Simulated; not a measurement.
# Ag2Ir, a composed functional: a self-consistent calculation at fixed positions

Program: an electronic-structure code (development build), plane waves with its own PAW datasets. The cell is a known structure type with other elements put in, then strained and with its atoms displaced. It was generated, and needn't be a real material.

## Input

Lengths are in Å, energies in eV and positions fractional. Keys for the starting density, mixing and convergence are left out.

```yaml
crystal:
  lattice:
    - [3.411537, 0.017231, -0.008112]
    - [-1.690846, 2.929119, 0.000929]
    - [-0.013223, -0.005886, 5.224909]
  atoms:
    - { symbol: Ag, position: [0.328804, 0.672331, 0.260953] }
    - { symbol: Ag, position: [0.65803, 0.341696, 0.807554] }
    - { symbol: Ir, position: [0.005006, 0.000347, 0.034194] }
kpoints:
  mp_grid: { grid: [6, 6, 4], shift: [0.5, 0.0, 0.5] }
magnetization:
  spin_polarized: false
scf:
  occupations: { method: fermi_dirac }
  lower_state_search: "off"
hamiltonian:
  pseudopotentials: { kind: paw }
  xc: { exchange: b88, correlation: lyp }
basis:
  ecutwfc: 420
```

## Result

- Free energy: -27164.2364 eV per cell, -9054.7455 eV per atom (its zero depends on the PAW datasets)
- Energy extrapolated to zero smearing: -27164.1858 eV per cell
- Valence electrons: 55
- k-points at the start of the run: 72
- Spin: not polarised

Electrons near each atom are the smooth valence density's integral over a sphere (radii in Å: Ag 1.40, Ir 1.40). The spheres may overlap, only waves up to 11 Å⁻¹ are summed, and the values aren't ionic charges.

| Atom | Electrons |
|---|---|
| Ag 1 | 18.81 |
| Ag 2 | 18.81 |
| Ir 3 | 17.03 |

Long-wave Fourier components of the smooth valence density, as its integral over the cell times exp(-iG·r), in electrons:

| h k l | d, Å | Re | Im |
|---|---|---|---|
| 0 0 1 | 5.225 | 18.5 | -4.03 |
| 1 0 0 | 2.963 | -2.83 | -0.84 |
| 0 1 0 | 2.938 | -2.74 | 0.53 |
| 1 -1 0 | 2.937 | -2.07 | -1.30 |
| 0 0 2 | 2.612 | -11.7 | 5.39 |
| 1 0 -1 | 2.583 | 25.0 | 5.93 |
| 1 0 1 | 2.572 | -12.1 | 1.49 |
| 1 -1 -1 | 2.564 | -11.6 | -4.61 |
| 0 1 -1 | 2.563 | -12.0 | -1.72 |
| 0 1 1 | 2.558 | 24.8 | -6.21 |
| 1 -1 1 | 2.557 | 25.5 | -4.30 |
| 1 0 -2 | 1.965 | 15.8 | 7.61 |
| 1 -1 -2 | 1.955 | 7.92 | 3.77 |
| 1 0 2 | 1.954 | 8.47 | -3.90 |

This state isn't known to be the ground state.
